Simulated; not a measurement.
# CdSe3, a composed functional: a self-consistent calculation at fixed positions

Program: an electronic-structure code (development build), plane waves with its own PAW datasets. The system is an isolated atom, molecule or cluster in a periodic box.

## Input

Lengths are in Å, energies in eV and positions fractional. Keys for the starting density, mixing and convergence are left out.

```yaml
crystal:
  lattice:
    - [12.161775, 0.0, 0.0]
    - [0.0, 12.564587, 0.0]
    - [0.0, 0.0, 10.498329]
  atoms:
    - { symbol: Cd, position: [0.429040298, 0.476403284, 0.580556269] }
    - { symbol: Se, position: [0.64026531, 0.485121786, 0.583265821] }
    - { symbol: Se, position: [0.35973469, 0.651798155, 0.540894557] }
    - { symbol: Se, position: [0.367957802, 0.348201845, 0.416734179] }
kpoints:
  mp_grid: { grid: [1, 1, 1], shift: [0.0, 0.0, 0.0] }
magnetization:
  spin_polarized: false
scf:
  occupations: { method: fermi_dirac, width: 0.023 }
  lower_state_search: "off"
hamiltonian:
  pseudopotentials: { kind: paw }
  xc: { exchange: r2scan, correlation: pbe }
basis:
  ecutwfc: 500
```

## Result

- Free energy: -24694.4548 eV per cell, -6173.6137 eV per atom (its zero depends on the PAW datasets)
- Energy extrapolated to zero smearing: -24694.4185 eV per cell
- Valence electrons: 68
- k-points at the start of the run: 1
- Spin: not polarised

Electrons near each atom are the smooth valence density's integral over a sphere (radii in Å: Cd 1.40, Se 1.40). The spheres may overlap, only waves up to 11 Å⁻¹ are summed, and the values aren't ionic charges.

| Atom | Electrons |
|---|---|
| Cd 1 | 18.82 |
| Se 2 | 14.67 |
| Se 3 | 14.76 |
| Se 4 | 14.72 |

Long-wave Fourier components of the smooth valence density, as its integral over the cell times exp(-iG·r), in electrons:

| h k l | d, Å | Re | Im |
|---|---|---|---|
| 0 1 0 | 12.565 | -52.7 | -4.27 |
| 1 0 0 | 12.162 | -47.8 | -19.8 |
| 0 0 1 | 10.498 | -58.4 | 13.1 |
| 1 1 0 | 8.739 | 38.2 | 13.5 |
| 1 -1 0 | 8.739 | 37.6 | 5.73 |
| 0 1 1 | 8.056 | 37.8 | -11.8 |
| 0 1 -1 | 8.056 | 52.3 | 16.5 |
| 1 0 1 | 7.947 | 36.5 | 7.56 |
| 1 0 -1 | 7.947 | 45.5 | 27.9 |
| 1 1 1 | 6.716 | -25.8 | 6.38 |
| 1 1 -1 | 6.716 | -41.2 | -28.9 |
| 1 -1 1 | 6.716 | -32.2 | -2.04 |
| 1 -1 -1 | 6.716 | -30.2 | -10.5 |
| 0 2 0 | 6.282 | 21.7 | 7.85 |

This state isn't known to be the ground state.
